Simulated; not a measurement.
# Cl6Sc2Rb2, PBE: a self-consistent calculation at fixed positions

Program: an electronic-structure code (development build), plane waves with its own PAW datasets. The cell is a known structure type with other elements put in, then strained and with its atoms displaced. It was generated, and needn't be a real material.

## Input

Lengths are in Å, energies in eV and positions fractional. Keys for the starting density, mixing and convergence are left out.

```yaml
crystal:
  lattice:
    - [7.3333, -0.000819, -0.003344]
    - [-3.667359, 6.362915, 0.002935]
    - [-0.00275, 0.001199, 6.033542]
  atoms:
    - { symbol: Cl, position: [0.167692, 0.863491, 0.276155] }
    - { symbol: Cl, position: [0.37277, 0.182422, 0.729022] }
    - { symbol: Cl, position: [0.195244, 0.349059, 0.21652] }
    - { symbol: Cl, position: [0.815518, 0.165153, 0.732315] }
    - { symbol: Cl, position: [0.649831, 0.798915, 0.257248] }
    - { symbol: Cl, position: [0.836941, 0.722151, 0.799687] }
    - { symbol: Sc, position: [0.971551, 0.009702, 0.016964] }
    - { symbol: Sc, position: [0.965281, 0.008365, 0.504489] }
    - { symbol: Rb, position: [0.282472, 0.628959, 0.773893] }
    - { symbol: Rb, position: [0.702552, 0.370308, 0.299784] }
kpoints:
  mp_grid: { grid: [3, 3, 3], shift: [0.0, 0.0, 0.5] }
magnetization:
  spin_polarized: false
scf:
  occupations: { method: methfessel_paxton, width: 0.0632 }
  lower_state_search: "off"
hamiltonian:
  pseudopotentials: { kind: paw }
  xc: pbe
basis:
  ecutwfc: 420
```

## Result

- Free energy: -17301.4686 eV per cell, -1730.1469 eV per atom (its zero depends on the PAW datasets)
- Energy extrapolated to zero smearing: -17301.4687 eV per cell
- Valence electrons: 82
- k-points at the start of the run: 14
- Spin: not polarised

Electrons near each atom are the smooth valence density's integral over a sphere (radii in Å: Cl 1.28, Sc 1.40, Rb 1.40). The spheres may overlap, only waves up to 11 Å⁻¹ are summed, and the values aren't ionic charges.

| Atom | Electrons |
|---|---|
| Cl 1 | 6.24 |
| Cl 2 | 6.18 |
| Cl 3 | 6.25 |
| Cl 4 | 6.29 |
| Cl 5 | 6.27 |
| Cl 6 | 6.35 |
| Sc 7 | 9.82 |
| Sc 8 | 9.70 |
| Rb 9 | 7.43 |
| Rb 10 | 7.44 |

Long-wave Fourier components of the smooth valence density, as its integral over the cell times exp(-iG·r), in electrons:

| h k l | d, Å | Re | Im |
|---|---|---|---|
| 0 1 0 | 6.362 | 15.7 | -0.48 |
| 1 -1 0 | 6.354 | 18.8 | 3.71 |
| 1 0 0 | 6.353 | 17.6 | 3.74 |
| 0 0 1 | 6.034 | -0.79 | -0.67 |
| 0 1 1 | 4.379 | -1.02 | 3.95 |
| 1 -1 -1 | 4.378 | 4.64 | 5.50 |
| 0 1 -1 | 4.377 | -2.03 | 1.75 |
| 1 0 -1 | 4.376 | 0.41 | -1.70 |
| 1 0 1 | 4.374 | 2.68 | -2.53 |
| 1 -1 1 | 4.373 | 0.29 | -0.10 |
| 1 -2 0 | 3.672 | 16.3 | -1.60 |
| 1 1 0 | 3.671 | 15.6 | 5.28 |
| 2 -1 0 | 3.667 | 14.2 | 7.74 |
| 0 2 0 | 3.181 | 0.03 | 0.68 |

This state isn't known to be the ground state.
